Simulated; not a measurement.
# Er4Co4, r2SCAN +U: a self-consistent calculation at fixed positions

Program: an electronic-structure code (development build), plane waves with its own PAW datasets. The cell is a known structure type with other elements put in, at an estimated volume. It was generated, and needn't be a real material.

## Input

Lengths are in Å, energies in eV and positions fractional. Keys for the starting density, mixing and convergence are left out.

```yaml
crystal:
  lattice:
    - [7.01797353, 0.0, 0.0]
    - [0.0, 4.13648863, 0.0]
    - [0.0, 0.0, 5.43165046]
  atoms:
    - { symbol: Er, position: [0.181, 0.25, 0.128], spin: 3.0 }
    - { symbol: Er, position: [0.319, 0.75, 0.628], spin: 3.0 }
    - { symbol: Er, position: [0.681, 0.25, 0.372], spin: 3.0 }
    - { symbol: Er, position: [0.819, 0.75, 0.872], spin: 3.0 }
    - { symbol: Co, position: [0.037, 0.25, 0.615], spin: 3.0 }
    - { symbol: Co, position: [0.463, 0.75, 0.115], spin: 3.0 }
    - { symbol: Co, position: [0.537, 0.25, 0.885], spin: 3.0 }
    - { symbol: Co, position: [0.963, 0.75, 0.385], spin: 3.0 }
kpoints:
  mp_grid: { grid: [3, 4, 4], shift: [0.0, 0.5, 0.0] }
magnetization:
  spin_polarized: true
scf:
  occupations: { method: gaussian, width: 0.0473 }
hamiltonian:
  pseudopotentials: { kind: paw }
  xc: r2scan
  hubbard:
    projectors: all-electron-ortho-atomic
    sites:
      - { species: Co, l: d, u: 3.67, j: 0.7 }
      - { species: Er, l: f, u: 6.38, j: 0.5 }
basis:
  ecutwfc: 500
```

## Result

- Free energy: -68922.5902 eV per cell, -8615.3238 eV per atom (its zero depends on the PAW datasets)
- Energy extrapolated to zero smearing: -68922.5866 eV per cell
- Valence electrons: 156
- k-points at the start of the run: 24 (the crystal's symmetry wasn't imposed)
- Spin: collinear
- Total spin moment of the cell: about 7.3 μB

Electrons near each atom are the smooth valence density's integral over a sphere (radii in Å: Er 1.40, Co 1.39). The spheres may overlap, only waves up to 11 Å⁻¹ are summed, and the values aren't ionic charges. The spin moments are the program's own, from other spheres that don't overlap.

| Atom | Electrons | Spin moment, μB |
|---|---|---|
| Er 1 | 19.88 | 3.23 |
| Er 2 | 19.88 | 3.23 |
| Er 3 | 19.88 | 3.23 |
| Er 4 | 19.88 | 3.23 |
| Co 5 | 16.62 | -1.78 |
| Co 6 | 16.62 | -1.78 |
| Co 7 | 16.62 | -1.78 |
| Co 8 | 16.62 | -1.78 |

Long-wave Fourier components of the smooth valence density, as its integral over the cell times exp(-iG·r), in electrons:

| h k l | d, Å | Re | Im |
|---|---|---|---|
| 1 0 1 | 4.295 | -22.2 | 0.00 |
| 1 0 -1 | 4.295 | -22.2 | 0.00 |
| 0 1 0 | 4.136 | -0.04 | 0.00 |
| 2 0 0 | 3.509 | 7.59 | 0.00 |
| 0 1 1 | 3.291 | -8.98 | 0.00 |
| 0 1 -1 | 3.291 | 8.98 | 0.00 |
| 1 1 1 | 2.979 | -27.2 | 0.00 |
| 1 1 -1 | 2.979 | -27.2 | 0.00 |
| 1 -1 1 | 2.979 | 27.2 | 0.00 |
| 1 -1 -1 | 2.979 | 27.2 | 0.00 |
| 2 0 1 | 2.947 | -16.3 | 0.00 |
| 2 0 -1 | 2.947 | 16.3 | 0.00 |
| 0 0 2 | 2.716 | 3.88 | 0.00 |
| 2 1 0 | 2.676 | -61.4 | 0.00 |

This state isn't known to be the ground state. An open f shell has many self-consistent states, and a run often ends in a higher one.
